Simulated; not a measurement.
# K2F6FeNa, LDA: a self-consistent calculation at fixed positions

Program: an electronic-structure code (development build), plane waves with its own PAW datasets. The cell is a known structure type with other elements put in, at an estimated volume. It was generated, and needn't be a real material.

## Input

Lengths are in Å, energies in eV and positions fractional. Keys for the starting density, mixing and convergence are left out.

```yaml
crystal:
  lattice:
    - [0.0, 4.1262944, 4.1262944]
    - [4.1262944, 0.0, 4.1262944]
    - [4.1262944, 4.1262944, 0.0]
  atoms:
    - { symbol: K, position: [0.25, 0.25, 0.25] }
    - { symbol: K, position: [0.75, 0.75, 0.75] }
    - { symbol: F, position: [0.762, 0.238, 0.238] }
    - { symbol: F, position: [0.238, 0.762, 0.238] }
    - { symbol: F, position: [0.238, 0.762, 0.762] }
    - { symbol: F, position: [0.762, 0.238, 0.762] }
    - { symbol: F, position: [0.238, 0.238, 0.762] }
    - { symbol: F, position: [0.762, 0.762, 0.238] }
    - { symbol: Fe, position: [0.0, 0.0, 0.0] }
    - { symbol: Na, position: [0.5, 0.5, 0.5] }
kpoints:
  mp_grid: { grid: [4, 4, 4], shift: [0.0, 0.0, 0.0] }
magnetization:
  spin_polarized: false
scf:
  occupations: { method: fermi_dirac }
  lower_state_search: "off"
hamiltonian:
  pseudopotentials: { kind: paw }
  xc: lda
basis:
  ecutwfc: 420
```

## Result

- Free energy: -13649.6432 eV per cell, -1364.9643 eV per atom (its zero depends on the PAW datasets)
- Energy extrapolated to zero smearing: -13649.5108 eV per cell
- Valence electrons: 85
- k-points at the start of the run: 8
- Spin: not polarised

Electrons near each atom are the smooth valence density's integral over a sphere (radii in Å: K 1.40, F 0.96, Fe 1.40, Na 1.40). The spheres may overlap, only waves up to 11 Å⁻¹ are summed, and the values aren't ionic charges.

| Atom | Electrons |
|---|---|
| K 1 | 7.81 |
| K 2 | 7.81 |
| F 3 | 6.66 |
| F 4 | 6.66 |
| F 5 | 6.66 |
| F 6 | 6.66 |
| F 7 | 6.66 |
| F 8 | 6.66 |
| Fe 9 | 16.10 |
| Na 10 | 8.73 |

Long-wave Fourier components of the smooth valence density, as its integral over the cell times exp(-iG·r), in electrons:

| h k l | d, Å | Re | Im |
|---|---|---|---|
| 0 0 1 | 4.765 | 8.70 | 0.00 |
| 0 1 0 | 4.765 | 8.70 | 0.00 |
| 1 0 0 | 4.765 | 8.70 | 0.00 |
| 1 1 1 | 4.765 | 8.70 | 0.00 |
| 0 1 1 | 4.126 | 20.2 | 0.00 |
| 1 0 1 | 4.126 | 20.2 | 0.00 |
| 1 1 0 | 4.126 | 20.2 | 0.00 |
| 0 1 -1 | 2.918 | 16.9 | 0.00 |
| 1 0 -1 | 2.918 | 16.9 | 0.00 |
| 1 1 2 | 2.918 | 16.9 | 0.00 |
| 1 2 1 | 2.918 | 16.9 | 0.00 |
| 1 -1 0 | 2.918 | 16.9 | 0.00 |
| 2 1 1 | 2.918 | 16.9 | 0.00 |
| 0 1 2 | 2.488 | 3.18 | 0.00 |

This state isn't known to be the ground state.
